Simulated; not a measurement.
# Si4Mo4Ce2C2, PBE: a self-consistent calculation at fixed positions

Program: an electronic-structure code (development build), plane waves with its own PAW datasets. The cell is a slab in vacuum. It was generated, and needn't be a real material.

## Input

Lengths are in Å, energies in eV and positions fractional. Keys for the starting density, mixing and convergence are left out.

```yaml
crystal:
  lattice:
    - [4.336663, 0.0, 0.0]
    - [-0.014312, 5.547669, 0.0]
    - [0.0, 0.0, 17.698744]
  atoms:
    - { symbol: Si, position: [0.502532, 0.276399, 0.061198] }
    - { symbol: Si, position: [0.498741, 0.262787, 0.307094] }
    - { symbol: Si, position: [0.487543, 0.711272, 0.057689] }
    - { symbol: Si, position: [0.492566, 0.717793, 0.302521] }
    - { symbol: Mo, position: [0.525359, 0.010742, 0.179036] }
    - { symbol: Mo, position: [0.497363, 0.986912, 0.41928] }
    - { symbol: Mo, position: [0.027177, 0.994891, 0.055209] }
    - { symbol: Mo, position: [0.018422, 0.007144, 0.303859] }
    - { symbol: Ce, position: [0.998445, 0.48962, 0.181495] }
    - { symbol: Ce, position: [0.996659, 0.505553, 0.424561] }
    - { symbol: C, position: [0.996935, 0.993242, 0.182389] }
    - { symbol: C, position: [0.008586, 0.995945, 0.421925] }
kpoints:
  mp_grid: { grid: [4, 3, 1], shift: [0.5, 0.0, 0.0] }
magnetization:
  spin_polarized: false
scf:
  occupations: { method: fermi_dirac }
  lower_state_search: "off"
hamiltonian:
  pseudopotentials: { kind: paw }
  xc: pbe
basis:
  ecutwfc: 420
```

## Result

- Free energy: -36019.1272 eV per cell, -3001.5939 eV per atom (its zero depends on the PAW datasets)
- Energy extrapolated to zero smearing: -36018.8207 eV per cell
- Valence electrons: 104
- k-points at the start of the run: 6
- Spin: not polarised

Electrons near each atom are the smooth valence density's integral over a sphere (radii in Å: Si 1.40, Mo 1.40, Ce 1.40, C 1.06). The spheres may overlap, only waves up to 11 Å⁻¹ are summed, and the values aren't ionic charges.

| Atom | Electrons |
|---|---|
| Si 1 | 3.36 |
| Si 2 | 3.57 |
| Si 3 | 3.28 |
| Si 4 | 3.45 |
| Mo 5 | 12.78 |
| Mo 6 | 12.71 |
| Mo 7 | 12.48 |
| Mo 8 | 12.86 |
| Ce 9 | 9.26 |
| Ce 10 | 9.25 |
| C 11 | 3.80 |
| C 12 | 3.75 |

Long-wave Fourier components of the smooth valence density, as its integral over the cell times exp(-iG·r), in electrons:

| h k l | d, Å | Re | Im |
|---|---|---|---|
| 0 0 1 | 17.699 | -0.42 | -68.1 |
| 0 0 2 | 8.849 | -2.88 | 1.45 |
| 0 0 3 | 5.900 | -2.20 | -24.4 |
| 0 1 0 | 5.548 | 33.7 | -0.11 |
| 0 1 1 | 5.294 | 2.34 | -23.4 |
| 0 1 -1 | 5.294 | 4.14 | 21.2 |
| 0 1 2 | 4.700 | -2.50 | 2.67 |
| 0 1 -2 | 4.700 | 0.22 | 1.41 |
| 0 0 4 | 4.425 | -6.94 | 10.7 |
| 1 0 0 | 4.337 | 11.8 | -1.66 |
| 1 0 1 | 4.212 | 2.82 | -7.74 |
| 1 0 -1 | 4.212 | 3.58 | 6.90 |
| 0 1 3 | 4.042 | 8.30 | -7.11 |
| 0 1 -3 | 4.042 | 4.94 | 8.40 |

This state isn't known to be the ground state.
